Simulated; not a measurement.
# Sm2Fe4, PBE: a self-consistent calculation at fixed positions

Program: an electronic-structure code (development build), plane waves with its own PAW datasets. The cell is a slab in vacuum. It was generated, and needn't be a real material.

## Input

Lengths are in Å, energies in eV and positions fractional. Keys for the starting density, mixing and convergence are left out.

```yaml
crystal:
  lattice:
    - [5.300969, 0.0, 0.0]
    - [2.643964, -4.611918, 0.0]
    - [0.0, 0.0, 13.838875]
  atoms:
    - { symbol: Sm, position: [0.066261, 0.052001, 0.058548] }
    - { symbol: Sm, position: [0.389633, 0.396014, 0.133625] }
    - { symbol: Fe, position: [0.888752, 0.897852, 0.250938] }
    - { symbol: Fe, position: [0.410877, 0.912911, 0.25147] }
    - { symbol: Fe, position: [0.896969, 0.402917, 0.249668] }
    - { symbol: Fe, position: [0.738273, 0.72166, 0.102455] }
kpoints:
  mp_grid: { grid: [4, 4, 1], shift: [0.0, 0.5, 0.0] }
magnetization:
  spin_polarized: false
scf:
  occupations: { method: fermi_dirac }
  lower_state_search: "off"
hamiltonian:
  pseudopotentials: { kind: paw }
  xc: pbe
basis:
  ecutwfc: 420
```

## Result

- Free energy: -34394.6402 eV per cell, -5732.4400 eV per atom (its zero depends on the PAW datasets)
- Energy extrapolated to zero smearing: -34393.7272 eV per cell
- Valence electrons: 96
- k-points at the start of the run: 8
- Spin: not polarised

Electrons near each atom are the smooth valence density's integral over a sphere (radii in Å: Sm 1.40, Fe 1.40). The spheres may overlap, only waves up to 11 Å⁻¹ are summed, and the values aren't ionic charges.

| Atom | Electrons |
|---|---|
| Sm 1 | 13.76 |
| Sm 2 | 13.79 |
| Fe 3 | 15.38 |
| Fe 4 | 15.37 |
| Fe 5 | 15.37 |
| Fe 6 | 15.47 |

Long-wave Fourier components of the smooth valence density, as its integral over the cell times exp(-iG·r), in electrons:

| h k l | d, Å | Re | Im |
|---|---|---|---|
| 0 0 1 | 13.839 | 37.0 | -73.7 |
| 0 0 2 | 6.919 | -31.8 | -37.3 |
| 0 0 3 | 4.613 | -9.01 | 10.5 |
| 0 1 0 | 4.612 | 10.7 | 10.0 |
| 1 0 0 | 4.599 | 10.4 | 11.2 |
| 1 1 0 | 4.593 | -9.28 | -11.7 |
| 0 1 1 | 4.375 | 10.7 | -4.48 |
| 0 1 -1 | 4.375 | -6.79 | 9.46 |
| 1 0 1 | 4.364 | 13.7 | -4.62 |
| 1 0 -1 | 4.364 | -7.33 | 7.94 |
| 1 1 1 | 4.359 | -9.15 | 7.47 |
| 1 1 -1 | 4.359 | 7.26 | -12.4 |
| 0 1 2 | 3.838 | 0.16 | -1.21 |
| 0 1 -2 | 3.838 | -6.30 | -9.19 |

This state isn't known to be the ground state.
